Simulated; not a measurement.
# BaCd4As3, a composed functional: a self-consistent calculation at fixed positions

Program: an electronic-structure code (development build), plane waves with its own PAW datasets. The cell is a known structure type with other elements put in, at an estimated volume. It was generated, and needn't be a real material.

## Input

Lengths are in Å, energies in eV and positions fractional. Keys for the starting density, mixing and convergence are left out.

```yaml
crystal:
  lattice:
    - [4.466741, 0.0, 0.0]
    - [0.0, 4.466741, 0.0]
    - [0.0, 0.0, 10.709655]
  atoms:
    - { symbol: Ba, position: [0.0, 0.0, 0.5] }
    - { symbol: Cd, position: [0.0, 0.5, 0.16323] }
    - { symbol: Cd, position: [0.5, 0.0, 0.16323] }
    - { symbol: Cd, position: [0.0, 0.5, 0.83677] }
    - { symbol: Cd, position: [0.5, 0.0, 0.83677] }
    - { symbol: As, position: [0.5, 0.5, 0.3015] }
    - { symbol: As, position: [0.5, 0.5, 0.6985] }
    - { symbol: As, position: [0.0, 0.0, 0.0] }
kpoints:
  mp_grid: { grid: [4, 4, 2], shift: [0.5, 0.5, 0.0] }
magnetization:
  spin_polarized: false
scf:
  occupations: { method: methfessel_paxton, width: 0.0934 }
  lower_state_search: "off"
hamiltonian:
  pseudopotentials: { kind: paw }
  xc: { exchange: r2scan, correlation: pbe }
basis:
  ecutwfc: 500
```

## Result

- Free energy: -53630.4448 eV per cell, -6703.8056 eV per atom (its zero depends on the PAW datasets)
- Energy extrapolated to zero smearing: -53630.4433 eV per cell
- Valence electrons: 135
- k-points at the start of the run: 6
- Spin: not polarised

Electrons near each atom are the smooth valence density's integral over a sphere (radii in Å: Ba 1.40, Cd 1.40, As 1.40). The spheres may overlap, only waves up to 11 Å⁻¹ are summed, and the values aren't ionic charges.

| Atom | Electrons |
|---|---|
| Ba 1 | 7.30 |
| Cd 2 | 18.74 |
| Cd 3 | 18.74 |
| Cd 4 | 18.74 |
| Cd 5 | 18.74 |
| As 6 | 14.12 |
| As 7 | 14.12 |
| As 8 | 14.15 |

Long-wave Fourier components of the smooth valence density, as its integral over the cell times exp(-iG·r), in electrons:

| h k l | d, Å | Re | Im |
|---|---|---|---|
| 0 0 1 | 10.710 | 36.3 | 0.00 |
| 0 0 2 | 5.355 | -33.3 | 0.00 |
| 0 1 0 | 4.467 | -6.79 | 0.00 |
| 1 0 0 | 4.467 | -6.79 | 0.00 |
| 0 1 1 | 4.122 | 14.4 | 0.00 |
| 0 1 -1 | 4.122 | 14.4 | 0.00 |
| 1 0 1 | 4.122 | 14.4 | 0.00 |
| 1 0 -1 | 4.122 | 14.4 | 0.00 |
| 0 0 3 | 3.570 | -34.2 | 0.00 |
| 0 1 2 | 3.430 | 32.6 | 0.00 |
| 0 1 -2 | 3.430 | 32.6 | 0.00 |
| 1 0 2 | 3.430 | 32.6 | 0.00 |
| 1 0 -2 | 3.430 | 32.6 | 0.00 |
| 1 1 0 | 3.159 | -20.5 | 0.00 |

This state isn't known to be the ground state.
